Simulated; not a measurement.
# SiSb2, r2SCAN: a self-consistent calculation at fixed positions

Program: an electronic-structure code (development build), plane waves with its own PAW datasets. The cell is a known structure type with other elements put in, then strained and with its atoms displaced. It was generated, and needn't be a real material.

## Input

Lengths are in Å, energies in eV and positions fractional. Keys for the starting density, mixing and convergence are left out.

```yaml
crystal:
  lattice:
    - [4.133604, -0.011993, -0.008388]
    - [-2.077188, 3.57951, 0.013956]
    - [-0.013151, 0.017672, 6.470521]
  atoms:
    - { symbol: Si, position: [0.018349, 0.033593, 0.9625] }
    - { symbol: Sb, position: [0.320147, 0.701911, 0.265101] }
    - { symbol: Sb, position: [0.658781, 0.298936, 0.734905] }
kpoints:
  mp_grid: { grid: [5, 5, 3], shift: [0.0, 0.5, 0.5] }
magnetization:
  spin_polarized: false
scf:
  occupations: { method: cold, width: 0.1414 }
  lower_state_search: "off"
hamiltonian:
  pseudopotentials: { kind: paw }
  xc: r2scan
basis:
  ecutwfc: 500
```

## Result

- Free energy: -13635.3923 eV per cell, -4545.1308 eV per atom (its zero depends on the PAW datasets)
- Energy extrapolated to zero smearing: -13635.3912 eV per cell
- Valence electrons: 34
- k-points at the start of the run: 38
- Spin: not polarised

Electrons near each atom are the smooth valence density's integral over a sphere (radii in Å: Si 1.40, Sb 1.40). The spheres may overlap, only waves up to 11 Å⁻¹ are summed, and the values aren't ionic charges.

| Atom | Electrons |
|---|---|
| Si 1 | 3.00 |
| Sb 2 | 12.82 |
| Sb 3 | 12.97 |

Long-wave Fourier components of the smooth valence density, as its integral over the cell times exp(-iG·r), in electrons:

| h k l | d, Å | Re | Im |
|---|---|---|---|
| 0 0 1 | 6.470 | 0.45 | 0.72 |
| 1 -1 0 | 3.587 | -12.3 | -0.84 |
| 0 1 0 | 3.573 | -4.52 | -0.34 |
| 1 0 0 | 3.569 | -8.18 | -0.79 |
| 0 0 2 | 3.235 | -17.2 | 0.56 |
| 1 -1 -1 | 3.146 | -10.9 | -0.96 |
| 0 1 1 | 3.135 | 19.0 | -0.02 |
| 1 -1 1 | 3.129 | 15.4 | 1.35 |
| 1 0 -1 | 3.126 | 17.7 | 0.70 |
| 1 0 1 | 3.124 | -13.9 | -0.88 |
| 0 1 -1 | 3.121 | -15.8 | -0.43 |
| 1 -1 -2 | 2.410 | 12.0 | 0.67 |
| 0 1 2 | 2.405 | 1.99 | 0.15 |
| 1 0 -2 | 2.398 | 4.73 | 0.07 |

This state isn't known to be the ground state.
